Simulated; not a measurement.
# B2Zn2Na4Au4Lu2, a composed functional: a self-consistent calculation at fixed positions

Program: an electronic-structure code (development build), plane waves with its own PAW datasets. The cell is a stack of two films. It was generated, and needn't be a real material.

## Input

Lengths are in Å, energies in eV and positions fractional. Keys for the starting density, mixing and convergence are left out.

```yaml
crystal:
  lattice:
    - [8.483526, -0.044154, -0.091643]
    - [0.028223, -5.308121, -0.011191]
    - [-0.080138, 0.01531, 7.431207]
  atoms:
    - { symbol: B, position: [0.743879, 0.31136, 0.293948] }
    - { symbol: B, position: [0.239106, 0.81646, 0.325436] }
    - { symbol: Zn, position: [0.245577, 0.55479, 0.062324] }
    - { symbol: Zn, position: [0.240179, 0.072342, 0.077379] }
    - { symbol: Na, position: [0.412868, 0.31353, 0.411339] }
    - { symbol: Na, position: [0.568618, 0.805805, 0.204613] }
    - { symbol: Na, position: [0.916496, 0.814125, 0.210245] }
    - { symbol: Na, position: [0.07669, 0.322843, 0.41299] }
    - { symbol: Au, position: [0.673956, 0.487124, 0.632804] }
    - { symbol: Au, position: [0.671839, 0.995683, 0.647676] }
    - { symbol: Au, position: [0.303925, 0.751223, 0.823961] }
    - { symbol: Au, position: [0.047436, 0.258302, 0.833547] }
    - { symbol: Lu, position: [0.95114, 0.754174, 0.822137] }
    - { symbol: Lu, position: [0.397471, 0.247556, 0.83126] }
kpoints:
  mp_grid: { grid: [2, 4, 3], shift: [0.0, 0.0, 0.0] }
magnetization:
  spin_polarized: false
scf:
  occupations: { method: fermi_dirac, width: 0.0403 }
  lower_state_search: "off"
hamiltonian:
  pseudopotentials: { kind: paw }
  xc: { exchange: pbe, correlation: lda }
basis:
  ecutwfc: 420
```

## Result

- Free energy: -95610.9303 eV per cell, -6829.3522 eV per atom (its zero depends on the PAW datasets)
- Energy extrapolated to zero smearing: -95610.9096 eV per cell
- Valence electrons: 192
- k-points at the start of the run: 14
- Spin: not polarised

Electrons near each atom are the smooth valence density's integral over a sphere (radii in Å: B 1.15, Zn 1.40, Na 1.40, Au 1.40, Lu 1.40). The spheres may overlap, only waves up to 11 Å⁻¹ are summed, and the values aren't ionic charges.

| Atom | Electrons |
|---|---|
| B 1 | 2.09 |
| B 2 | 2.29 |
| Zn 3 | 11.90 |
| Zn 4 | 11.57 |
| Na 5 | 8.33 |
| Na 6 | 8.24 |
| Na 7 | 8.32 |
| Na 8 | 8.25 |
| Au 9 | 17.87 |
| Au 10 | 17.87 |
| Au 11 | 18.18 |
| Au 12 | 17.95 |
| Lu 13 | 22.83 |
| Lu 14 | 23.01 |

Long-wave Fourier components of the smooth valence density, as its integral over the cell times exp(-iG·r), in electrons:

| h k l | d, Å | Re | Im |
|---|---|---|---|
| 1 0 0 | 8.482 | -0.90 | -20.8 |
| 0 0 1 | 7.430 | 24.2 | 59.2 |
| 1 0 -1 | 5.649 | 20.8 | -41.7 |
| 1 0 1 | 5.530 | 11.1 | -41.4 |
| 0 1 0 | 5.308 | -0.90 | -1.69 |
| 1 1 0 | 4.521 | -18.8 | 20.7 |
| 1 -1 0 | 4.478 | 17.6 | -11.7 |
| 0 1 -1 | 4.327 | 1.87 | 14.4 |
| 0 1 1 | 4.311 | 11.9 | 11.2 |
| 2 0 0 | 4.241 | -1.54 | 6.62 |
| 1 1 -1 | 3.888 | 10.5 | 7.50 |
| 1 -1 -1 | 3.849 | -13.0 | -4.36 |
| 1 1 1 | 3.837 | -16.5 | 5.67 |
| 1 -1 1 | 3.822 | 18.8 | -7.22 |

This state isn't known to be the ground state.
